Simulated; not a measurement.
# Re4Si4, PBEsol with spin-orbit coupling: a self-consistent calculation at fixed positions

Program: an electronic-structure code (development build), plane waves with its own PAW datasets. The cell is strained, with displaced atoms. It was generated, and needn't be a real material.

## Input

Lengths are in Å, energies in eV and positions fractional. Keys for the starting density, mixing and convergence are left out.

```yaml
crystal:
  lattice:
    - [4.761277, -0.037757, 0.060274]
    - [-0.037757, 4.600891, 0.052153]
    - [0.060274, 0.052153, 4.742468]
  atoms:
    - { symbol: Re, position: [0.120121, 0.158488, 0.123161], spin: 2, spin_axis: [0.01271, 0.011, 0.99986] }
    - { symbol: Re, position: [0.397592, 0.890374, 0.669861], spin: 2, spin_axis: [0.01271, 0.011, 0.99986] }
    - { symbol: Re, position: [0.635797, 0.327836, 0.873299], spin: 2, spin_axis: [0.01271, 0.011, 0.99986] }
    - { symbol: Re, position: [0.865962, 0.684278, 0.377462], spin: 2, spin_axis: [0.01271, 0.011, 0.99986] }
    - { symbol: Si, position: [0.842758, 0.835198, 0.838831] }
    - { symbol: Si, position: [0.715625, 0.172067, 0.321102] }
    - { symbol: Si, position: [0.301361, 0.674044, 0.180861] }
    - { symbol: Si, position: [0.167276, 0.361678, 0.644541] }
kpoints:
  mp_grid: { grid: [4, 4, 4], shift: [0.0, 0.0, 0.0] }
magnetization:
  noncollinear: true
  spin_orbit: true
scf:
  occupations: { method: fermi_dirac }
hamiltonian:
  pseudopotentials: { kind: paw_fr }
  xc: pbesol
basis:
  ecutwfc: 420
```

## Result

- Free energy: -45539.9164 eV per cell, -5692.4895 eV per atom (its zero depends on the PAW datasets)
- Energy extrapolated to zero smearing: -45539.8445 eV per cell
- Valence electrons: 76
- k-points at the start of the run: 64
- Spin: spinor wavefunctions, with every site's spin moment under 0.01 μB

Electrons near each atom are the smooth valence density's integral over a sphere (radii in Å: Re 1.40, Si 1.40). The spheres may overlap, only waves up to 11 Å⁻¹ are summed, and the values aren't ionic charges.

| Atom | Electrons |
|---|---|
| Re 1 | 14.43 |
| Re 2 | 14.19 |
| Re 3 | 14.22 |
| Re 4 | 14.37 |
| Si 5 | 4.46 |
| Si 6 | 4.75 |
| Si 7 | 4.17 |
| Si 8 | 4.11 |

Long-wave Fourier components of the smooth valence density, as the integral over the cell of the density times exp(-iG·r), in electrons:

| h k l | d, Å | Re | Im |
|---|---|---|---|
| 1 0 0 | 4.760 | 0.57 | 2.56 |
| 0 0 1 | 4.740 | 2.28 | 1.81 |
| 0 1 0 | 4.600 | 4.88 | -1.73 |
| 1 0 1 | 3.403 | -0.11 | -19.9 |
| 0 1 1 | 3.339 | 1.16 | -15.7 |
| 1 -1 0 | 3.335 | -0.16 | -11.6 |
| 1 0 -1 | 3.317 | -0.64 | 16.1 |
| 1 1 0 | 3.280 | -3.11 | -10.2 |
| 0 1 -1 | 3.264 | -0.76 | -19.5 |
| 1 1 1 | 2.741 | 12.0 | 4.98 |
| 1 -1 1 | 2.730 | 6.32 | -12.6 |
| 1 -1 -1 | 2.726 | 3.62 | 14.1 |
| 1 1 -1 | 2.656 | 8.58 | -9.05 |
| 2 0 0 | 2.380 | -0.46 | -0.13 |

This state isn't known to be the ground state.
